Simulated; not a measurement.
# PAgO2S2La2, PBE: a self-consistent calculation at fixed positions

Program: an electronic-structure code (development build), plane waves with its own PAW datasets. The cell is a crystal's, with a point defect. It was generated, and needn't be a real material.

## Input

Lengths are in Å, energies in eV and positions fractional. Keys for the starting density, mixing and convergence are left out.

```yaml
crystal:
  lattice:
    - [3.855087, -0.215824, 0.035002]
    - [-0.215824, 4.273694, -0.173529]
    - [0.07812, -0.387291, 8.750092]
  atoms:
    - { symbol: P, position: [0.715629, 0.238643, 0.497479] }
    - { symbol: Ag, position: [0.237346, 0.752865, 0.498991] }
    - { symbol: O, position: [0.777968, 0.257095, 0.998043] }
    - { symbol: O, position: [0.253056, 0.751672, 0.990558] }
    - { symbol: S, position: [0.249624, 0.242877, 0.687725] }
    - { symbol: S, position: [0.756837, 0.756486, 0.312596] }
    - { symbol: La, position: [0.261266, 0.249623, 0.123332] }
    - { symbol: La, position: [0.725514, 0.745055, 0.869683] }
kpoints:
  mp_grid: { grid: [5, 4, 2], shift: [0.5, 0.5, 0.5] }
magnetization:
  spin_polarized: false
scf:
  occupations: { method: fermi_dirac }
  lower_state_search: "off"
hamiltonian:
  pseudopotentials: { kind: paw }
  xc: pbe
basis:
  ecutwfc: 420
```

## Result

- Free energy: -23792.4340 eV per cell, -2974.0543 eV per atom (its zero depends on the PAW datasets)
- Energy extrapolated to zero smearing: -23792.3532 eV per cell
- Valence electrons: 70
- k-points at the start of the run: 20
- Spin: not polarised

Electrons near each atom are the smooth valence density's integral over a sphere (radii in Å: P 1.39, Ag 1.40, O 0.95, S 1.32, La 1.40). The spheres may overlap, only waves up to 11 Å⁻¹ are summed, and the values aren't ionic charges.

| Atom | Electrons |
|---|---|
| P 1 | 4.26 |
| Ag 2 | 18.13 |
| O 3 | 5.77 |
| O 4 | 5.80 |
| S 5 | 5.33 |
| S 6 | 5.34 |
| La 7 | 8.41 |
| La 8 | 8.47 |

Long-wave Fourier components of the smooth valence density, as its integral over the cell times exp(-iG·r), in electrons:

| h k l | d, Å | Re | Im |
|---|---|---|---|
| 0 0 1 | 8.727 | -1.55 | 0.51 |
| 0 0 2 | 4.363 | 23.0 | 1.11 |
| 0 1 0 | 4.244 | 0.46 | 12.3 |
| 0 1 -1 | 3.948 | 0.79 | -12.2 |
| 1 0 0 | 3.839 | 0.25 | -12.1 |
| 0 1 1 | 3.697 | -2.28 | -12.2 |
| 1 0 1 | 3.529 | -1.66 | 11.0 |
| 1 0 -1 | 3.499 | 0.25 | 11.8 |
| 0 1 -2 | 3.177 | 13.6 | 11.0 |
| 1 -1 0 | 3.009 | -10.0 | -0.80 |
| 0 1 2 | 2.923 | -11.8 | 10.3 |
| 0 0 3 | 2.909 | -6.15 | 0.26 |
| 1 -1 1 | 2.906 | 7.93 | 2.11 |
| 1 0 2 | 2.899 | -9.20 | -11.4 |

This state isn't known to be the ground state.
